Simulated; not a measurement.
# H8Ru2C4, PBEsol: a self-consistent calculation at fixed positions

Program: an electronic-structure code (development build), plane waves with its own PAW datasets. The cell is a known structure type with other elements put in, then strained and with its atoms displaced. It was generated, and needn't be a real material.

## Input

Lengths are in Å, energies in eV and positions fractional. Keys for the starting density, mixing and convergence are left out.

```yaml
crystal:
  lattice:
    - [3.248809, 3.828278, -0.101394]
    - [3.531515, -4.063731, -0.057573]
    - [0.10946, 0.02513, -4.156134]
  atoms:
    - { symbol: H, position: [0.272433, 0.712053, 0.512249] }
    - { symbol: H, position: [0.728795, 0.276494, 0.01428] }
    - { symbol: H, position: [0.719234, 0.280926, 0.482823] }
    - { symbol: H, position: [0.266083, 0.716761, 0.971515] }
    - { symbol: Ru, position: [0.124888, 0.856996, 0.747273] }
    - { symbol: Ru, position: [0.858866, 0.128191, 0.253981] }
    - { symbol: H, position: [0.878184, 0.658942, 0.761901] }
    - { symbol: H, position: [0.106701, 0.337915, 0.250921] }
    - { symbol: H, position: [0.655917, 0.87269, 0.248735] }
    - { symbol: H, position: [0.342673, 0.128501, 0.763189] }
    - { symbol: C, position: [0.651467, 0.934855, 0.742761] }
    - { symbol: C, position: [0.360174, 0.069628, 0.240981] }
    - { symbol: C, position: [0.935993, 0.656563, 0.248957] }
    - { symbol: C, position: [0.069434, 0.343063, 0.7463] }
kpoints:
  mp_grid: { grid: [4, 4, 4], shift: [0.0, 0.5, 0.5] }
magnetization:
  spin_polarized: false
scf:
  occupations: { method: methfessel_paxton, width: 0.1202 }
  lower_state_search: "off"
hamiltonian:
  pseudopotentials: { kind: paw }
  xc: pbesol
basis:
  ecutwfc: 420
```

## Result

- Free energy: -12721.4345 eV per cell, -908.6739 eV per atom (its zero depends on the PAW datasets)
- Energy extrapolated to zero smearing: -12721.4349 eV per cell
- Valence electrons: 56
- k-points at the start of the run: 32
- Spin: not polarised

Electrons near each atom are the smooth valence density's integral over a sphere (radii in Å: H 0.66, Ru 1.40, C 1.06). The spheres may overlap, only waves up to 11 Å⁻¹ are summed, and the values aren't ionic charges.

| Atom | Electrons |
|---|---|
| H 1 | 0.71 |
| H 2 | 0.72 |
| H 3 | 0.72 |
| H 4 | 0.75 |
| Ru 5 | 15.85 |
| Ru 6 | 15.87 |
| H 7 | 0.71 |
| H 8 | 0.67 |
| H 9 | 0.65 |
| H 10 | 0.60 |
| C 11 | 3.16 |
| C 12 | 3.13 |
| C 13 | 3.12 |
| C 14 | 3.10 |

Long-wave Fourier components of the smooth valence density, as its integral over the cell times exp(-iG·r), in electrons:

| h k l | d, Å | Re | Im |
|---|---|---|---|
| 0 1 0 | 5.320 | 19.5 | 0.71 |
| 1 0 0 | 4.959 | 19.3 | 0.98 |
| 0 0 1 | 4.152 | -0.42 | 0.04 |
| 1 -1 0 | 3.938 | -7.33 | 0.05 |
| 1 1 0 | 3.380 | 12.7 | 2.40 |
| 0 1 1 | 3.322 | -14.5 | -0.71 |
| 1 0 1 | 3.258 | 13.8 | 0.62 |
| 0 1 -1 | 3.227 | 13.8 | 0.73 |
| 1 0 -1 | 3.114 | -13.9 | -1.05 |
| 1 -1 1 | 2.878 | 12.5 | -0.15 |
| 1 -1 -1 | 2.837 | -12.3 | -0.67 |
| 1 1 1 | 2.689 | -0.70 | -0.06 |
| 0 2 0 | 2.660 | -4.06 | -0.37 |
| 1 1 -1 | 2.559 | -0.17 | -0.14 |

This state isn't known to be the ground state.
